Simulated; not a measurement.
# Ti2O4, PBEsol with spin-orbit coupling: a self-consistent calculation at fixed positions

Program: an electronic-structure code (development build), plane waves with its own PAW datasets. The cell is strained, with displaced atoms. It was generated, and needn't be a real material.

## Input

Lengths are in Å, energies in eV and positions fractional. Keys for the starting density, mixing and convergence are left out.

```yaml
crystal:
  lattice:
    - [-1.95765581, 1.95029019, 4.89918168]
    - [1.94664123, -1.95872207, 4.89815512]
    - [1.95855482, 1.95962108, -4.90253316]
  atoms:
    - { symbol: Ti, position: [0.00355708, 0.00120914, 0.00492835], spin: 1, spin_axis: [0.3478, 0.34799, -0.8706] }
    - { symbol: Ti, position: [0.74227478, 0.25707861, 0.49802086], spin: 1, spin_axis: [0.3478, 0.34799, -0.8706] }
    - { symbol: O, position: [0.18931482, 0.17588994, 0.0099774] }
    - { symbol: O, position: [0.93590238, 0.42839216, 0.51379838] }
    - { symbol: O, position: [0.58077191, 0.07189019, 0.5014672] }
    - { symbol: O, position: [0.82200931, 0.81775322, 0.99253486] }
kpoints:
  mp_grid: { grid: [5, 5, 6], shift: [0.5, 0.5, 0.5] }
magnetization:
  noncollinear: true
  spin_orbit: true
scf:
  occupations: { method: fermi_dirac }
hamiltonian:
  pseudopotentials: { kind: paw_fr }
  xc: pbesol
basis:
  ecutwfc: 420
```

## Result

- Free energy: -7196.0557 eV per cell, -1199.3426 eV per atom (its zero depends on the PAW datasets)
- Energy extrapolated to zero smearing: -7196.0556 eV per cell
- Valence electrons: 48
- k-points at the start of the run: 150
- Spin: spinor wavefunctions, with every site's spin moment under 0.01 μB

Electrons near each atom are the smooth valence density's integral over a sphere (radii in Å: Ti 1.40, O 0.95). The spheres may overlap, only waves up to 11 Å⁻¹ are summed, and the values aren't ionic charges.

| Atom | Electrons |
|---|---|
| Ti 1 | 12.42 |
| Ti 2 | 12.61 |
| O 3 | 5.80 |
| O 4 | 5.82 |
| O 5 | 5.81 |
| O 6 | 5.81 |

Long-wave Fourier components of the smooth valence density, as its integral over the cell times exp(-iG·r), in electrons:

| h k l | d, Å | Re | Im |
|---|---|---|---|
| 1 1 -1 | 4.899 | -0.25 | 0.10 |
| 0 1 -1 | 3.634 | 13.2 | 13.1 |
| 1 0 -1 | 3.630 | 12.9 | -12.9 |
| 1 0 0 | 3.629 | 12.0 | 12.2 |
| 0 1 0 | 3.625 | 12.0 | -12.4 |
| 0 0 1 | 2.764 | 0.00 | 0.05 |
| 1 -1 0 | 2.762 | 0.02 | -0.76 |
| 1 2 -2 | 2.509 | -2.40 | 1.68 |
| 2 1 -2 | 2.508 | -1.88 | -1.36 |
| 2 1 -1 | 2.504 | -0.84 | 1.84 |
| 1 2 -1 | 2.502 | -1.31 | -1.78 |
| 2 2 -2 | 2.449 | 7.42 | -0.03 |
| 1 1 -2 | 2.410 | 3.46 | -0.12 |
| 2 0 -1 | 2.407 | 2.72 | 0.98 |

This state isn't known to be the ground state.
